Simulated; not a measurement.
# P6Ba2, a composed functional: a self-consistent calculation at fixed positions

Program: an electronic-structure code (development build), plane waves with its own PAW datasets. The cell is a crystal's, with a point defect. It was generated, and needn't be a real material.

## Input

Lengths are in Å, energies in eV and positions fractional. Keys for the starting density, mixing and convergence are left out.

```yaml
crystal:
  lattice:
    - [6.56827, -0.006328, -0.010082]
    - [-3.289615, 5.606981, 0.020766]
    - [-0.007889, 0.014208, 4.826689]
  atoms:
    - { symbol: P, position: [0.148916, 0.809621, 0.194681] }
    - { symbol: P, position: [0.143542, 0.315694, 0.210311] }
    - { symbol: P, position: [0.692481, 0.836357, 0.217664] }
    - { symbol: P, position: [0.82597, 0.150208, 0.807442] }
    - { symbol: P, position: [0.327771, 0.187459, 0.77363] }
    - { symbol: P, position: [0.838245, 0.644579, 0.738191] }
    - { symbol: Ba, position: [0.341416, 0.688676, 0.702189] }
    - { symbol: Ba, position: [0.675072, 0.339856, 0.310292] }
kpoints:
  mp_grid: { grid: [3, 3, 4], shift: [0.5, 0.5, 0.0] }
magnetization:
  spin_polarized: false
scf:
  occupations: { method: fermi_dirac }
  lower_state_search: "off"
hamiltonian:
  pseudopotentials: { kind: paw }
  xc: { exchange: r2scan, correlation: pbe }
basis:
  ecutwfc: 500
```

## Result

- Free energy: -16480.5344 eV per cell, -2060.0668 eV per atom (its zero depends on the PAW datasets)
- Energy extrapolated to zero smearing: -16480.4471 eV per cell
- Valence electrons: 50
- k-points at the start of the run: 19
- Spin: not polarised

Electrons near each atom are the smooth valence density's integral over a sphere (radii in Å: P 1.39, Ba 1.40). The spheres may overlap, only waves up to 11 Å⁻¹ are summed, and the values aren't ionic charges.

| Atom | Electrons |
|---|---|
| P 1 | 4.14 |
| P 2 | 4.11 |
| P 3 | 4.14 |
| P 4 | 4.19 |
| P 5 | 4.12 |
| P 6 | 4.18 |
| Ba 7 | 7.48 |
| Ba 8 | 7.53 |

Long-wave Fourier components of the smooth valence density, as its integral over the cell times exp(-iG·r), in electrons:

| h k l | d, Å | Re | Im |
|---|---|---|---|
| 1 -1 0 | 5.671 | -3.63 | -0.33 |
| 1 0 0 | 5.662 | -1.93 | 1.15 |
| 0 1 0 | 5.604 | -3.32 | 0.33 |
| 0 0 1 | 4.827 | -0.16 | 0.29 |
| 1 -1 -1 | 3.686 | 4.67 | 1.59 |
| 1 0 1 | 3.674 | 6.34 | -2.05 |
| 1 0 -1 | 3.673 | -1.93 | 0.48 |
| 0 1 1 | 3.667 | -1.08 | -0.09 |
| 1 -1 1 | 3.666 | -1.70 | 0.91 |
| 0 1 -1 | 3.647 | 5.89 | -0.60 |
| 2 -1 0 | 3.284 | 3.81 | -0.09 |
| 1 -2 0 | 3.250 | 3.76 | 2.84 |
| 1 1 0 | 3.245 | 3.73 | -0.46 |
| 2 -2 0 | 2.836 | -6.57 | 0.25 |

This state isn't known to be the ground state.
